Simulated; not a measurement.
# RhSb, r2SCAN: a self-consistent calculation at fixed positions

Program: an electronic-structure code (development build), plane waves with its own PAW datasets. The cell is a known structure type with other elements put in, at an estimated volume. It was generated, and needn't be a real material.

## Input

Lengths are in Å, energies in eV and positions fractional. Keys for the starting density, mixing and convergence are left out.

```yaml
crystal:
  lattice:
    - [0.0, 2.881606, 2.881606]
    - [2.881606, 0.0, 2.881606]
    - [2.881606, 2.881606, 0.0]
  atoms:
    - { symbol: Rh, position: [0.0, 0.0, 0.0] }
    - { symbol: Sb, position: [0.5, 0.5, 0.5] }
kpoints:
  mp_grid: { grid: [5, 5, 5], shift: [0.0, 0.0, 0.0] }
magnetization:
  spin_polarized: false
scf:
  occupations: { method: cold, width: 0.0131 }
  lower_state_search: "off"
hamiltonian:
  pseudopotentials: { kind: paw }
  xc: r2scan
basis:
  ecutwfc: 500
```

## Result

- Free energy: -12914.0510 eV per cell, -6457.0255 eV per atom (its zero depends on the PAW datasets)
- Energy extrapolated to zero smearing: -12914.0511 eV per cell
- Valence electrons: 32
- k-points at the start of the run: 10
- Spin: not polarised

Electrons near each atom are the smooth valence density's integral over a sphere (radii in Å: Rh 1.40, Sb 1.40). The spheres may overlap, only waves up to 11 Å⁻¹ are summed, and the values aren't ionic charges.

| Atom | Electrons |
|---|---|
| Rh 1 | 16.03 |
| Sb 2 | 12.96 |

Long-wave Fourier components of the smooth valence density, as its integral over the cell times exp(-iG·r), in electrons:

| h k l | d, Å | Re | Im |
|---|---|---|---|
| 0 0 1 | 3.327 | 2.07 | 0.00 |
| 0 1 0 | 3.327 | 2.07 | 0.00 |
| 1 0 0 | 3.327 | 2.07 | 0.00 |
| 1 1 1 | 3.327 | 2.07 | 0.00 |
| 0 1 1 | 2.882 | 18.8 | 0.00 |
| 1 0 1 | 2.882 | 18.8 | 0.00 |
| 1 1 0 | 2.882 | 18.8 | 0.00 |
| 0 1 -1 | 2.038 | 12.9 | 0.00 |
| 1 0 -1 | 2.038 | 12.9 | 0.00 |
| 1 1 2 | 2.038 | 12.9 | 0.00 |
| 1 2 1 | 2.038 | 12.9 | 0.00 |
| 1 -1 0 | 2.038 | 12.9 | 0.00 |
| 2 1 1 | 2.038 | 12.9 | 0.00 |
| 0 1 2 | 1.738 | 0.34 | 0.00 |

This state isn't known to be the ground state.
